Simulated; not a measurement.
# Ga, a composed functional: a self-consistent calculation at fixed positions

Program: an electronic-structure code (development build), plane waves with its own PAW datasets. The system is an isolated atom, molecule or cluster in a periodic box.

## Input

Lengths are in Å, energies in eV and positions fractional. Keys for the starting density, mixing and convergence are left out.

```yaml
crystal:
  lattice:
    - [10.506414, 0.0, 0.0]
    - [0.0, 10.24997, 0.0]
    - [0.0, 0.0, 10.819371]
  atoms:
    - { symbol: Ga, position: [0.5, 0.5, 0.5], spin: 1.0 }
kpoints:
  mp_grid: { grid: [1, 1, 1], shift: [0.0, 0.0, 0.0] }
magnetization:
  spin_polarized: true
scf:
  occupations: { method: gaussian, width: 0.0368 }
hamiltonian:
  pseudopotentials: { kind: paw }
  xc: { exchange: { slater: 0.86, rpbe: 0.14 }, correlation: pbesol }
basis:
  ecutwfc: 420
```

## Result

- Free energy: -3690.5381 eV per cell, -3690.5381 eV per atom (its zero depends on the PAW datasets)
- Energy extrapolated to zero smearing: -3690.5378 eV per cell
- Valence electrons: 13
- k-points at the start of the run: 1 (the crystal's symmetry wasn't imposed)
- Spin: collinear
- Total spin moment of the cell: about 1.0 μB

Electrons near each atom are the smooth valence density's integral over a sphere (radii in Å: Ga 1.40). The spheres may overlap, only waves up to 11 Å⁻¹ are summed, and the values aren't ionic charges. The spin moments are the program's own, from other spheres that don't overlap.

| Atom | Electrons | Spin moment, μB |
|---|---|---|
| Ga 1 | 11.50 | 1.00 |

Long-wave Fourier components of the smooth valence density, as its integral over the cell times exp(-iG·r), in electrons:

| h k l | d, Å | Re | Im |
|---|---|---|---|
| 0 0 1 | 10.819 | -12.5 | 0.00 |
| 1 0 0 | 10.506 | -12.5 | 0.00 |
| 0 1 0 | 10.250 | -12.5 | 0.00 |
| 1 0 1 | 7.537 | 11.8 | 0.00 |
| 1 0 -1 | 7.537 | 12.1 | 0.00 |
| 0 1 1 | 7.441 | 11.9 | 0.00 |
| 0 1 -1 | 7.441 | 12.1 | 0.00 |
| 1 1 0 | 7.337 | 11.9 | 0.00 |
| 1 -1 0 | 7.337 | 12.1 | 0.00 |
| 1 1 1 | 6.072 | -11.3 | 0.00 |
| 1 1 -1 | 6.072 | -11.7 | 0.00 |
| 1 -1 1 | 6.072 | -11.6 | 0.00 |
| 1 -1 -1 | 6.072 | -11.7 | 0.00 |
| 0 0 2 | 5.410 | 11.2 | 0.00 |

This state isn't known to be the ground state.
